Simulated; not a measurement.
# La2O6Co2, a composed functional: a self-consistent calculation at fixed positions

Program: an electronic-structure code (development build), plane waves with its own PAW datasets. The cell is disordered. It was generated, and needn't be a real material.

## Input

Lengths are in Å, energies in eV and positions fractional. Keys for the starting density, mixing and convergence are left out.

```yaml
crystal:
  lattice:
    - [4.617411, 0.578176, -1.01551]
    - [0.804731, 5.74718, 0.21293]
    - [-0.609908, 0.871222, 4.934891]
  atoms:
    - { symbol: La, position: [0.205374, 0.362369, 0.092612] }
    - { symbol: La, position: [0.685087, 0.117073, 0.777022] }
    - { symbol: O, position: [0.201926, 0.794006, 0.034995] }
    - { symbol: O, position: [0.304216, 0.726301, 0.38642] }
    - { symbol: O, position: [0.462989, 0.925428, 0.112259] }
    - { symbol: O, position: [0.129225, 0.387664, 0.574292] }
    - { symbol: O, position: [0.174173, 0.078021, 0.514583] }
    - { symbol: O, position: [0.257903, 0.648405, 0.693222] }
    - { symbol: Co, position: [0.881325, 0.894861, 0.381119] }
    - { symbol: Co, position: [0.70322, 0.562009, 0.271011] }
kpoints:
  mp_grid: { grid: [4, 4, 4], shift: [0.0, 0.0, 0.0] }
magnetization:
  spin_polarized: false
scf:
  occupations: { method: gaussian, width: 0.0115 }
  lower_state_search: "off"
hamiltonian:
  pseudopotentials: { kind: paw }
  xc: { exchange: { b88: 0.29, slater: 0.71 }, correlation: pbe }
basis:
  ecutwfc: 420
```

## Result

- Free energy: -25610.9898 eV per cell, -2561.0990 eV per atom (its zero depends on the PAW datasets)
- Energy extrapolated to zero smearing: -25610.9896 eV per cell
- Valence electrons: 92
- k-points at the start of the run: 36
- Spin: not polarised

Electrons near each atom are the smooth valence density's integral over a sphere (radii in Å: La 1.40, O 0.95, Co 1.39). The spheres may overlap, only waves up to 11 Å⁻¹ are summed, and the values aren't ionic charges.

| Atom | Electrons |
|---|---|
| La 1 | 8.36 |
| La 2 | 8.31 |
| O 3 | 5.61 |
| O 4 | 5.56 |
| O 5 | 5.64 |
| O 6 | 5.52 |
| O 7 | 5.50 |
| O 8 | 5.51 |
| Co 9 | 17.16 |
| Co 10 | 16.80 |

Long-wave Fourier components of the smooth valence density, as its integral over the cell times exp(-iG·r), in electrons:

| h k l | d, Å | Re | Im |
|---|---|---|---|
| 0 1 0 | 5.391 | 1.65 | 15.4 |
| 0 0 1 | 4.606 | -12.5 | -21.9 |
| 1 0 0 | 4.289 | 6.09 | -0.89 |
| 0 1 1 | 4.137 | 12.6 | 0.20 |
| 1 1 0 | 4.062 | 2.49 | 2.37 |
| 1 0 -1 | 3.950 | -25.8 | -4.36 |
| 1 1 -1 | 3.271 | 8.49 | -6.93 |
| 1 -1 -1 | 3.108 | -3.54 | 16.7 |
| 0 1 -1 | 3.091 | -17.1 | -7.20 |
| 1 -1 0 | 2.925 | 7.48 | 1.33 |
| 1 1 1 | 2.863 | -13.5 | -0.83 |
| 1 2 0 | 2.715 | 2.91 | 28.2 |
| 0 2 0 | 2.695 | 8.38 | 3.96 |
| 0 2 1 | 2.687 | 3.71 | -7.39 |

This state isn't known to be the ground state.
